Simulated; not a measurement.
# Se2NdRbFe2Sn2Ru4, r2SCAN: a self-consistent calculation at fixed positions

Program: an electronic-structure code (development build), plane waves with its own PAW datasets. The cell is a stack of two films. It was generated, and needn't be a real material.

## Input

Lengths are in Å, energies in eV and positions fractional. Keys for the starting density, mixing and convergence are left out.

```yaml
crystal:
  lattice:
    - [4.373496, -0.000179, -0.04155]
    - [2.186901, -3.820856, -0.008202]
    - [-0.149024, -0.052072, 15.502968]
  atoms:
    - { symbol: Se, position: [0.977464, 0.234255, 0.423499] }
    - { symbol: Se, position: [0.674885, 0.90875, 0.220873] }
    - { symbol: Nd, position: [0.348342, 0.588897, 0.326142] }
    - { symbol: Rb, position: [0.990204, 0.258042, 0.075525] }
    - { symbol: Fe, position: [0.234984, 0.381174, 0.740979] }
    - { symbol: Fe, position: [0.555209, 0.749509, 0.965346] }
    - { symbol: Sn, position: [0.574109, 0.721244, 0.615741] }
    - { symbol: Sn, position: [0.878306, 0.054231, 0.8539] }
    - { symbol: Ru, position: [0.258656, 0.370029, 0.561425] }
    - { symbol: Ru, position: [0.556559, 0.719634, 0.788302] }
    - { symbol: Ru, position: [0.896689, 0.063965, 0.68057] }
    - { symbol: Ru, position: [0.218635, 0.404234, 0.903592] }
kpoints:
  mp_grid: { grid: [5, 5, 2], shift: [0.0, 0.5, 0.0] }
magnetization:
  spin_polarized: false
scf:
  occupations: { method: cold, width: 0.0518 }
  lower_state_search: standard
hamiltonian:
  pseudopotentials: { kind: paw }
  xc: r2scan
basis:
  ecutwfc: 500
```

## Result

- Free energy: -66187.0092 eV per cell, -5515.5841 eV per atom (its zero depends on the PAW datasets)
- Valence electrons: 179
- Spin: not polarised

Electrons near each atom are the smooth valence density's integral over a sphere (radii in Å: Se 1.40, Nd 1.40, Rb 1.40, Fe 1.40, Sn 1.40, Ru 1.40). The spheres may overlap, only waves up to 11 Å⁻¹ are summed, and the values aren't ionic charges.

| Atom | Electrons |
|---|---|
| Se 1 | 15.10 |
| Se 2 | 15.10 |
| Nd 3 | 11.45 |
| Rb 4 | 7.57 |
| Fe 5 | 15.74 |
| Fe 6 | 15.43 |
| Sn 7 | 12.53 |
| Sn 8 | 12.58 |
| Ru 9 | 14.99 |
| Ru 10 | 15.20 |
| Ru 11 | 15.11 |
| Ru 12 | 15.21 |

Long-wave Fourier components of the smooth valence density, as its integral over the cell times exp(-iG·r), in electrons:

| h k l | d, Å | Re | Im |
|---|---|---|---|
| 0 0 1 | 15.501 | -1.53 | 44.6 |
| 0 0 2 | 7.750 | -17.9 | 13.9 |
| 0 0 3 | 5.167 | 7.28 | 13.1 |
| 0 0 4 | 3.875 | -0.62 | 10.7 |
| 0 1 0 | 3.821 | -6.60 | -4.29 |
| 1 1 0 | 3.796 | -14.8 | -8.92 |
| 1 0 0 | 3.795 | -5.32 | -2.70 |
| 0 1 1 | 3.715 | 10.0 | 7.50 |
| 0 1 -1 | 3.704 | 1.01 | 25.0 |
| 1 0 -1 | 3.703 | -20.2 | 9.89 |
| 1 1 -1 | 3.698 | -7.63 | 0.07 |
| 1 1 1 | 3.675 | -10.0 | -4.29 |
| 1 0 1 | 3.669 | -0.07 | 7.77 |
| 0 1 2 | 3.436 | -9.14 | -19.7 |

This state isn't known to be the ground state.
